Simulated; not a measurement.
# RuHf, r2SCAN: a self-consistent calculation at fixed positions

Program: an electronic-structure code (development build), plane waves with its own PAW datasets. The cell matches entry 1523508 of the Crystallography Open Database, at 0.993 times its volume per atom.

## Input

Lengths are in Å, energies in eV and positions fractional. Keys for the starting density, mixing and convergence are left out.

```yaml
crystal:
  lattice:
    - [3.21793018, 0.0, 0.0]
    - [0.0, 3.21793018, 0.0]
    - [0.0, 0.0, 3.21793018]
  atoms:
    - { symbol: Ru, position: [0.5, 0.5, 0.5] }
    - { symbol: Hf, position: [0.0, 0.0, 0.0] }
kpoints:
  mp_grid: { grid: [6, 6, 6], shift: [0.0, 0.0, 0.0] }
magnetization:
  spin_polarized: false
scf:
  occupations: { method: fermi_dirac }
  lower_state_search: "off"
hamiltonian:
  pseudopotentials: { kind: paw }
  xc: r2scan
basis:
  ecutwfc: 500
```

## Result

- Free energy: -21625.4494 eV per cell, -10812.7247 eV per atom (its zero depends on the PAW datasets)
- Energy extrapolated to zero smearing: -21625.4351 eV per cell
- Valence electrons: 42
- k-points at the start of the run: 20
- Spin: not polarised

Electrons near each atom are the smooth valence density's integral over a sphere (radii in Å: Ru 1.40, Hf 1.40). The spheres may overlap, only waves up to 11 Å⁻¹ are summed, and the values aren't ionic charges.

| Atom | Electrons |
|---|---|
| Ru 1 | 15.33 |
| Hf 2 | 24.16 |

Long-wave Fourier components of the smooth valence density, as its integral over the cell times exp(-iG·r), in electrons:

| h k l | d, Å | Re | Im |
|---|---|---|---|
| 0 0 1 | 3.218 | 7.88 | 0.00 |
| 0 1 0 | 3.218 | 7.88 | 0.00 |
| 1 0 0 | 3.218 | 7.88 | 0.00 |
| 0 1 1 | 2.275 | 20.9 | 0.00 |
| 0 1 -1 | 2.275 | 20.9 | 0.00 |
| 1 0 1 | 2.275 | 20.9 | 0.00 |
| 1 0 -1 | 2.275 | 20.9 | 0.00 |
| 1 1 0 | 2.275 | 20.9 | 0.00 |
| 1 -1 0 | 2.275 | 20.9 | 0.00 |
| 1 1 1 | 1.858 | 6.11 | 0.00 |
| 1 1 -1 | 1.858 | 6.11 | 0.00 |
| 1 -1 1 | 1.858 | 6.11 | 0.00 |
| 1 -1 -1 | 1.858 | 6.11 | 0.00 |
| 0 0 2 | 1.609 | 12.6 | 0.00 |

This state isn't known to be the ground state.
